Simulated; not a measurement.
# Ca2Au4O8Ga, PBE: a self-consistent calculation at fixed positions

Program: an electronic-structure code (development build), plane waves with its own PAW datasets. The cell is a crystal's, with a point defect. It was generated, and needn't be a real material.

## Input

Lengths are in Å, energies in eV and positions fractional. Keys for the starting density, mixing and convergence are left out.

```yaml
crystal:
  lattice:
    - [0.011019, 6.379074, -0.110459]
    - [6.348936, 0.011019, 0.074294]
    - [3.117662, 3.287695, -5.256242]
  atoms:
    - { symbol: Ca, position: [0.370454, 0.133589, 0.743265] }
    - { symbol: Ca, position: [0.633946, 0.872883, 0.24835] }
    - { symbol: Au, position: [0.501738, 0.508126, 0.999532] }
    - { symbol: Au, position: [0.994277, 0.483343, 0.505261] }
    - { symbol: Au, position: [0.00507, 0.510859, 0.994212] }
    - { symbol: Au, position: [0.992713, 0.000164, 0.503177] }
    - { symbol: O, position: [0.368267, 0.478225, 0.355704] }
    - { symbol: O, position: [0.981121, 0.274681, 0.856618] }
    - { symbol: O, position: [0.774383, 0.170591, 0.355643] }
    - { symbol: O, position: [0.67877, 0.868778, 0.851073] }
    - { symbol: O, position: [0.621945, 0.532286, 0.642121] }
    - { symbol: O, position: [0.026013, 0.731517, 0.138456] }
    - { symbol: O, position: [0.21644, 0.82833, 0.654343] }
    - { symbol: O, position: [0.335565, 0.119214, 0.150637] }
    - { symbol: Ga, position: [0.120302, 0.899513, 0.221073] }
kpoints:
  mp_grid: { grid: [4, 4, 4], shift: [0.0, 0.5, 0.5] }
magnetization:
  spin_polarized: false
scf:
  occupations: { method: fermi_dirac }
  lower_state_search: "off"
hamiltonian:
  pseudopotentials: { kind: paw }
  xc: pbe
basis:
  ecutwfc: 420
```

## Result

- Free energy: -64542.8101 eV per cell, -4302.8540 eV per atom (its zero depends on the PAW datasets)
- Energy extrapolated to zero smearing: -64542.6759 eV per cell
- Valence electrons: 157
- k-points at the start of the run: 32
- Spin: not polarised

Electrons near each atom are the smooth valence density's integral over a sphere (radii in Å: Ca 1.40, Au 1.40, O 0.95, Ga 1.40). The spheres may overlap, only waves up to 11 Å⁻¹ are summed, and the values aren't ionic charges.

| Atom | Electrons |
|---|---|
| Ca 1 | 8.44 |
| Ca 2 | 8.36 |
| Au 3 | 17.85 |
| Au 4 | 17.97 |
| Au 5 | 17.90 |
| Au 6 | 18.23 |
| O 7 | 5.56 |
| O 8 | 5.53 |
| O 9 | 5.52 |
| O 10 | 5.58 |
| O 11 | 5.53 |
| O 12 | 5.81 |
| O 13 | 5.56 |
| O 14 | 5.76 |
| Ga 15 | 14.55 |

Long-wave Fourier components of the smooth valence density, as its integral over the cell times exp(-iG·r), in electrons:

| h k l | d, Å | Re | Im |
|---|---|---|---|
| 1 0 1 | 5.532 | -25.4 | -9.12 |
| 0 1 0 | 5.486 | -11.6 | 7.37 |
| 0 1 1 | 5.372 | -12.4 | -4.88 |
| 1 0 0 | 5.363 | 29.4 | -6.71 |
| 0 0 1 | 5.235 | 1.77 | -9.19 |
| 1 1 1 | 4.508 | 0.53 | -9.53 |
| 1 -1 0 | 4.489 | 3.53 | -8.54 |
| 1 -1 1 | 3.480 | -2.27 | -4.66 |
| 1 1 2 | 3.429 | -1.85 | -3.23 |
| 1 1 0 | 3.402 | 2.77 | -1.07 |
| 1 -1 -1 | 3.340 | 2.15 | -1.76 |
| 2 0 1 | 3.188 | 0.97 | -3.84 |
| 0 2 1 | 3.174 | 0.00 | -5.74 |
| 1 0 2 | 3.107 | 12.4 | 5.25 |

This state isn't known to be the ground state.
